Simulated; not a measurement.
# CsI, PBE: a self-consistent calculation at fixed positions

Program: an electronic-structure code (development build), plane waves with its own PAW datasets. The cell is a known structure type with other elements put in, then strained and with its atoms displaced. It was generated, and needn't be a real material.

## Input

Lengths are in Å, energies in eV and positions fractional. Keys for the starting density, mixing and convergence are left out.

```yaml
crystal:
  lattice:
    - [0.001588, 3.745733, 3.749196]
    - [3.747403, 0.005753, 3.745032]
    - [3.760962, 3.755128, -0.007806]
  atoms:
    - { symbol: Cs, position: [0.986392, 0.992388, 0.013198] }
    - { symbol: I, position: [0.490929, 0.521185, 0.490795] }
kpoints:
  mp_grid: { grid: [4, 4, 4], shift: [0.5, 0.0, 0.5] }
magnetization:
  spin_polarized: false
scf:
  occupations: { method: fermi_dirac }
  lower_state_search: "off"
hamiltonian:
  pseudopotentials: { kind: paw }
  xc: pbe
basis:
  ecutwfc: 420
```

## Result

- Free energy: -13186.7338 eV per cell, -6593.3669 eV per atom (its zero depends on the PAW datasets)
- Energy extrapolated to zero smearing: -13186.7338 eV per cell
- Valence electrons: 26
- k-points at the start of the run: 32
- Spin: not polarised

Electrons near each atom are the smooth valence density's integral over a sphere (radii in Å: Cs 1.40, I 1.40). The spheres may overlap, only waves up to 11 Å⁻¹ are summed, and the values aren't ionic charges.

| Atom | Electrons |
|---|---|
| Cs 1 | 6.70 |
| I 2 | 15.14 |

Long-wave Fourier components of the smooth valence density, as its integral over the cell times exp(-iG·r), in electrons:

| h k l | d, Å | Re | Im |
|---|---|---|---|
| 0 0 1 | 4.343 | -7.98 | -1.18 |
| 1 1 1 | 4.331 | -7.99 | 0.50 |
| 1 0 0 | 4.328 | -7.98 | -0.31 |
| 0 1 0 | 4.322 | -7.87 | 1.98 |
| 0 1 1 | 3.753 | 16.3 | -1.06 |
| 1 1 0 | 3.751 | 16.3 | -0.35 |
| 1 0 1 | 3.748 | 16.3 | 1.39 |
| 1 0 -1 | 2.657 | 11.2 | 0.37 |
| 1 1 2 | 2.657 | 11.2 | 0.28 |
| 0 1 -1 | 2.652 | 11.0 | -1.42 |
| 2 1 1 | 2.650 | 11.2 | 0.65 |
| 1 2 1 | 2.649 | 11.1 | -1.14 |
| 1 -1 0 | 2.647 | 11.0 | 1.78 |
| 0 1 2 | 2.268 | -6.24 | -0.02 |

This state isn't known to be the ground state.
